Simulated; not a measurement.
# Br8Pa2, r2SCAN: a self-consistent calculation at fixed positions

Program: an electronic-structure code (development build), plane waves with its own PAW datasets. The cell matches entry 1527192 of the Crystallography Open Database, at 0.999 times its volume per atom.

## Input

Lengths are in Å, energies in eV and positions fractional. Keys for the starting density, mixing and convergence are left out.

```yaml
crystal:
  lattice:
    - [-4.41036, 4.41036, 3.977021]
    - [4.41036, -4.41036, 3.977021]
    - [4.41036, 4.41036, -3.977021]
  atoms:
    - { symbol: Br, position: [0.361, 0.804, 0.557] }
    - { symbol: Br, position: [0.804, 0.747, 0.443] }
    - { symbol: Br, position: [0.747, 0.804, 0.943] }
    - { symbol: Br, position: [0.804, 0.361, 0.057] }
    - { symbol: Br, position: [0.639, 0.196, 0.443] }
    - { symbol: Br, position: [0.196, 0.639, 0.943] }
    - { symbol: Br, position: [0.253, 0.196, 0.057] }
    - { symbol: Br, position: [0.196, 0.253, 0.557] }
    - { symbol: Pa, position: [0.125, 0.875, 0.25] }
    - { symbol: Pa, position: [0.875, 0.125, 0.75] }
kpoints:
  mp_grid: { grid: [3, 3, 3], shift: [0.5, 0.5, 0.5] }
magnetization:
  spin_polarized: false
scf:
  occupations: { method: methfessel_paxton, width: 0.2188 }
  lower_state_search: "off"
hamiltonian:
  pseudopotentials: { kind: paw }
  xc: r2scan
basis:
  ecutwfc: 500
```

## Result

- Free energy: -49673.8493 eV per cell, -4967.3849 eV per atom (its zero depends on the PAW datasets)
- Energy extrapolated to zero smearing: -49673.8420 eV per cell
- Valence electrons: 82
- k-points at the start of the run: 6
- Spin: not polarised

Electrons near each atom are the smooth valence density's integral over a sphere (radii in Å: Br 1.40, Pa 1.40). The spheres may overlap, only waves up to 11 Å⁻¹ are summed, and the values aren't ionic charges.

| Atom | Electrons |
|---|---|
| Br 1 | 6.17 |
| Br 2 | 6.17 |
| Br 3 | 6.17 |
| Br 4 | 6.17 |
| Br 5 | 6.17 |
| Br 6 | 6.17 |
| Br 7 | 6.17 |
| Br 8 | 6.17 |
| Pa 9 | 9.63 |
| Pa 10 | 9.63 |

Long-wave Fourier components of the smooth valence density, as its integral over the cell times exp(-iG·r), in electrons:

| h k l | d, Å | Re | Im |
|---|---|---|---|
| 0 1 0 | 5.907 | 13.4 | 0.00 |
| 0 1 -1 | 5.907 | -13.4 | 0.00 |
| 1 0 0 | 5.907 | 13.4 | 0.00 |
| 1 0 -1 | 5.907 | 13.4 | 0.00 |
| 1 -1 -1 | 4.410 | 19.6 | 0.00 |
| 1 -1 1 | 4.410 | -19.6 | 0.00 |
| 0 1 1 | 3.534 | -0.17 | 0.00 |
| 1 -2 0 | 3.534 | 0.17 | 0.00 |
| 0 1 -2 | 3.534 | 0.17 | 0.00 |
| 1 0 1 | 3.534 | 0.17 | 0.00 |
| 1 0 -2 | 3.534 | 0.17 | 0.00 |
| 1 -2 1 | 3.534 | 0.17 | 0.00 |
| 2 -1 0 | 3.534 | 0.17 | 0.00 |
| 2 -1 -1 | 3.534 | -0.17 | 0.00 |

This state isn't known to be the ground state.
